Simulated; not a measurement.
# Ru2As4, a composed functional: a self-consistent calculation at fixed positions

Program: an electronic-structure code (development build), plane waves with its own PAW datasets. The cell matches entry 9009914 of the Crystallography Open Database, at 1.006 times its volume per atom.

## Input

Lengths are in Å, energies in eV and positions fractional. Keys for the starting density, mixing and convergence are left out.

```yaml
crystal:
  lattice:
    - [5.437882, 0.0, 0.0]
    - [0.0, 6.194772, 0.0]
    - [0.0, 0.0, 2.973959]
  atoms:
    - { symbol: Ru, position: [0.0, 0.0, 0.0] }
    - { symbol: Ru, position: [0.5, 0.5, 0.5] }
    - { symbol: As, position: [0.17, 0.3666, 0.0] }
    - { symbol: As, position: [0.83, 0.6334, 0.0] }
    - { symbol: As, position: [0.67, 0.1334, 0.5] }
    - { symbol: As, position: [0.33, 0.8666, 0.5] }
kpoints:
  mp_grid: { grid: [2, 2, 4], shift: [0, 0, 0] }
magnetization:
  spin_polarized: false
scf:
  occupations: { method: cold, width: 0.0857 }
hamiltonian:
  pseudopotentials: { kind: paw }
  xc: { exchange: pbe, correlation: pbe, exx: { coeff: 0.257 } }
basis:
  ecutwfc: 420
```

## Result

The hybrid ran on the mesh above. Its free energy and density were then corrected to a 4×3×6 mesh, by adding the change that a PBE run showed between the two meshes.

- Free energy: -31192.2543 eV per cell, -5198.7090 eV per atom (its zero depends on the PAW datasets)
- Valence electrons: 92
- k-points at the start of the run: 12
- Spin: not polarised

Electrons near each atom are the smooth valence density's integral over a sphere (radii in Å: Ru 1.40, As 1.40). The spheres may overlap, only waves up to 11 Å⁻¹ are summed, and the values aren't ionic charges.

| Atom | Electrons |
|---|---|
| Ru 1 | 15.50 |
| Ru 2 | 15.50 |
| As 3 | 14.27 |
| As 4 | 14.27 |
| As 5 | 14.27 |
| As 6 | 14.27 |

Long-wave Fourier components of the smooth valence density, as its integral over the cell times exp(-iG·r), in electrons:

| h k l | d, Å | Re | Im |
|---|---|---|---|
| 1 1 0 | 4.087 | 8.91 | 0.00 |
| 1 -1 0 | 4.087 | 8.91 | 0.00 |
| 0 2 0 | 3.097 | 15.5 | 0.00 |
| 2 0 0 | 2.719 | -2.59 | 0.00 |
| 1 2 0 | 2.691 | 32.2 | 0.00 |
| 1 -2 0 | 2.691 | -32.2 | 0.00 |
| 0 1 1 | 2.681 | -7.49 | 0.00 |
| 0 1 -1 | 2.681 | -7.49 | 0.00 |
| 1 0 1 | 2.609 | 34.5 | 0.00 |
| 1 0 -1 | 2.609 | 34.5 | 0.00 |
| 2 1 0 | 2.490 | -21.9 | 0.00 |
| 2 -1 0 | 2.490 | 21.9 | 0.00 |
| 1 1 1 | 2.405 | -22.1 | 0.00 |
| 1 1 -1 | 2.405 | -22.1 | 0.00 |

This state isn't known to be the ground state.
